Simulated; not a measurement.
# B2Fe2Ho, a composed functional: a self-consistent calculation at fixed positions

Program: an electronic-structure code (development build), plane waves with its own PAW datasets. The cell is a slab in vacuum. It was generated, and needn't be a real material.

## Input

Lengths are in Å, energies in eV and positions fractional. Keys for the starting density, mixing and convergence are left out.

```yaml
crystal:
  lattice:
    - [4.803348, 0.0, 0.0]
    - [2.401159, 4.525992, 0.0]
    - [0.0, 0.0, 18.26827521]
  atoms:
    - { symbol: B, position: [0.979252, 0.251727, 0.53195132] }
    - { symbol: B, position: [0.260119, 0.733142, 0.53428224] }
    - { symbol: Fe, position: [0.138949, 0.491112, 0.4652875] }
    - { symbol: Fe, position: [0.629039, 0.50859, 0.46731578] }
    - { symbol: Ho, position: [0.617415, 0.987073, 0.53471251] }
kpoints:
  mp_grid: { grid: [4, 4, 1], shift: [0.0, 0.0, 0.0] }
magnetization:
  spin_polarized: false
scf:
  occupations: { method: fermi_dirac, width: 0.0282 }
  lower_state_search: standard
hamiltonian:
  pseudopotentials: { kind: paw }
  xc: { exchange: r2scan, correlation: pbe }
efield:
  axis: 3
  dipole_correction: true
basis:
  ecutwfc: 500
```

## Result

- Free energy: -20602.1935 eV per cell, -4120.4387 eV per atom (its zero depends on the PAW datasets)
- Energy extrapolated to zero smearing: -20602.1518 eV per cell
- Valence electrons: 59
- k-points at the start of the run: 10
- Spin: not polarised

Electrons near each atom are the smooth valence density's integral over a sphere (radii in Å: B 1.15, Fe 1.40, Ho 1.40). The spheres may overlap, only waves up to 11 Å⁻¹ are summed, and the values aren't ionic charges.

| Atom | Electrons |
|---|---|
| B 1 | 2.60 |
| B 2 | 2.63 |
| Fe 3 | 15.82 |
| Fe 4 | 15.98 |
| Ho 5 | 18.92 |

Long-wave Fourier components of the smooth valence density, as its integral over the cell times exp(-iG·r), in electrons:

| h k l | d, Å | Re | Im |
|---|---|---|---|
| 0 0 1 | 18.268 | -56.9 | -1.01 |
| 0 0 2 | 9.134 | 51.0 | 2.06 |
| 0 0 3 | 6.089 | -42.4 | -3.14 |
| 0 0 4 | 4.567 | 32.2 | 4.22 |
| 0 1 0 | 4.526 | -10.8 | 1.33 |
| 0 1 1 | 4.393 | 10.2 | 7.74 |
| 0 1 -1 | 4.393 | 10.9 | -10.3 |
| 1 0 0 | 4.243 | -10.7 | 8.56 |
| 1 1 0 | 4.243 | -11.0 | 7.50 |
| 1 0 1 | 4.133 | 8.26 | -10.5 |
| 1 0 -1 | 4.133 | 12.5 | -6.20 |
| 1 1 1 | 4.133 | 9.00 | -9.26 |
| 1 1 -1 | 4.133 | 12.3 | -5.24 |
| 0 1 2 | 4.055 | -9.15 | -16.0 |

This state isn't known to be the ground state.
